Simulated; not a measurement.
# Rh3W, a composed functional: a self-consistent calculation at fixed positions

Program: an electronic-structure code (development build), plane waves with its own PAW datasets. The cell is a known structure type with other elements put in, at an estimated volume. It was generated, and needn't be a real material.

## Input

Lengths are in Å, energies in eV and positions fractional. Keys for the starting density, mixing and convergence are left out.

```yaml
crystal:
  lattice:
    - [0.0, 3.821979, 0.0]
    - [3.821979, 0.0, 0.0]
    - [1.91099, 1.91099, -3.897942]
  atoms:
    - { symbol: Rh, position: [0.5, 0.5, 0.0] }
    - { symbol: W, position: [0.0, 0.0, 0.0] }
    - { symbol: Rh, position: [0.75, 0.25, 0.5] }
    - { symbol: Rh, position: [0.25, 0.75, 0.5] }
kpoints:
  mp_grid: { grid: [5, 5, 5], shift: [0.0, 0.0, 0.5] }
magnetization:
  spin_polarized: false
scf:
  occupations: { method: fermi_dirac }
  lower_state_search: "off"
hamiltonian:
  pseudopotentials: { kind: paw }
  xc: { exchange: { rpw86: 0.71, b88: 0.29 }, correlation: lyp }
basis:
  ecutwfc: 420
```

## Result

- Free energy: -29743.3105 eV per cell, -7435.8276 eV per atom (its zero depends on the PAW datasets)
- Energy extrapolated to zero smearing: -29743.2343 eV per cell
- Valence electrons: 65
- k-points at the start of the run: 18
- Spin: not polarised

Electrons near each atom are the smooth valence density's integral over a sphere (radii in Å: Rh 1.40, W 1.40). The spheres may overlap, only waves up to 11 Å⁻¹ are summed, and the values aren't ionic charges.

| Atom | Electrons |
|---|---|
| Rh 1 | 16.56 |
| W 2 | 12.49 |
| Rh 3 | 16.57 |
| Rh 4 | 16.57 |

Long-wave Fourier components of the smooth valence density, as the integral over the cell of the density times exp(-iG·r), in electrons:

| h k l | d, Å | Re | Im |
|---|---|---|---|
| 0 0 1 | 3.898 | -3.51 | 0.00 |
| 0 1 0 | 3.432 | -3.48 | 0.00 |
| 0 1 1 | 3.432 | -3.48 | 0.00 |
| 1 0 0 | 3.432 | -3.48 | 0.00 |
| 1 0 1 | 3.432 | -3.48 | 0.00 |
| 1 1 1 | 2.703 | -3.33 | 0.00 |
| 1 -1 0 | 2.703 | -3.33 | 0.00 |
| 1 1 0 | 2.221 | 28.0 | 0.00 |
| 1 1 2 | 2.221 | 28.0 | 0.00 |
| 1 -1 1 | 2.221 | 28.0 | 0.00 |
| 1 -1 -1 | 2.221 | 28.0 | 0.00 |
| 0 1 2 | 2.149 | -3.00 | 0.00 |
| 0 1 -1 | 2.149 | -3.00 | 0.00 |
| 1 0 2 | 2.149 | -3.00 | 0.00 |

This state isn't known to be the ground state.
